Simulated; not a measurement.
# CeC2, PBE: a self-consistent calculation at fixed positions

Program: an electronic-structure code (development build), plane waves with its own PAW datasets. The cell matches entry 1528322 of the Crystallography Open Database, at 1.049 times its volume per atom.

## Input

Lengths are in Å, energies in eV and positions fractional. Keys for the starting density, mixing and convergence are left out.

```yaml
crystal:
  lattice:
    - [0.0, 3.937727, 0.0]
    - [3.937727, 0.0, 0.0]
    - [1.968864, 1.968864, -3.290924]
  atoms:
    - { symbol: Ce, position: [0.0, 0.0, 0.0] }
    - { symbol: C, position: [0.4011, 0.4011, 0.1978] }
    - { symbol: C, position: [0.5989, 0.5989, 0.8022] }
kpoints:
  mp_grid: { grid: [5, 5, 6], shift: [0.5, 0.5, 0.5] }
magnetization:
  spin_polarized: false
scf:
  occupations: { method: fermi_dirac }
  lower_state_search: "off"
hamiltonian:
  pseudopotentials: { kind: paw }
  xc: pbe
basis:
  ecutwfc: 420
```

## Result

- Free energy: -7077.8528 eV per cell, -2359.2843 eV per atom (its zero depends on the PAW datasets)
- Energy extrapolated to zero smearing: -7077.7549 eV per cell
- Valence electrons: 20
- k-points at the start of the run: 45
- Spin: not polarised

Electrons near each atom are the smooth valence density's integral over a sphere (radii in Å: Ce 1.40, C 1.06). The spheres may overlap, only waves up to 11 Å⁻¹ are summed, and the values aren't ionic charges.

| Atom | Electrons |
|---|---|
| Ce 1 | 9.23 |
| C 2 | 4.15 |
| C 3 | 4.15 |

Long-wave Fourier components of the smooth valence density, as its integral over the cell times exp(-iG·r), in electrons:

| h k l | d, Å | Re | Im |
|---|---|---|---|
| 0 1 1 | 3.379 | 1.18 | 0.00 |
| 1 0 1 | 3.379 | 1.18 | 0.00 |
| 0 1 0 | 3.379 | 1.18 | 0.00 |
| 1 0 0 | 3.379 | 1.18 | 0.00 |
| 0 0 1 | 3.291 | 6.66 | 0.00 |
| 1 -1 0 | 2.784 | 8.42 | 0.00 |
| 1 1 1 | 2.784 | 8.42 | 0.00 |
| 1 1 2 | 2.126 | 2.85 | 0.00 |
| 1 1 0 | 2.126 | 2.85 | 0.00 |
| 1 -1 1 | 2.126 | 2.85 | 0.00 |
| 1 -1 -1 | 2.126 | 2.85 | 0.00 |
| 0 2 1 | 1.969 | 3.78 | 0.00 |
| 2 0 1 | 1.969 | 3.78 | 0.00 |
| 0 1 2 | 1.917 | 1.80 | 0.00 |

This state isn't known to be the ground state.
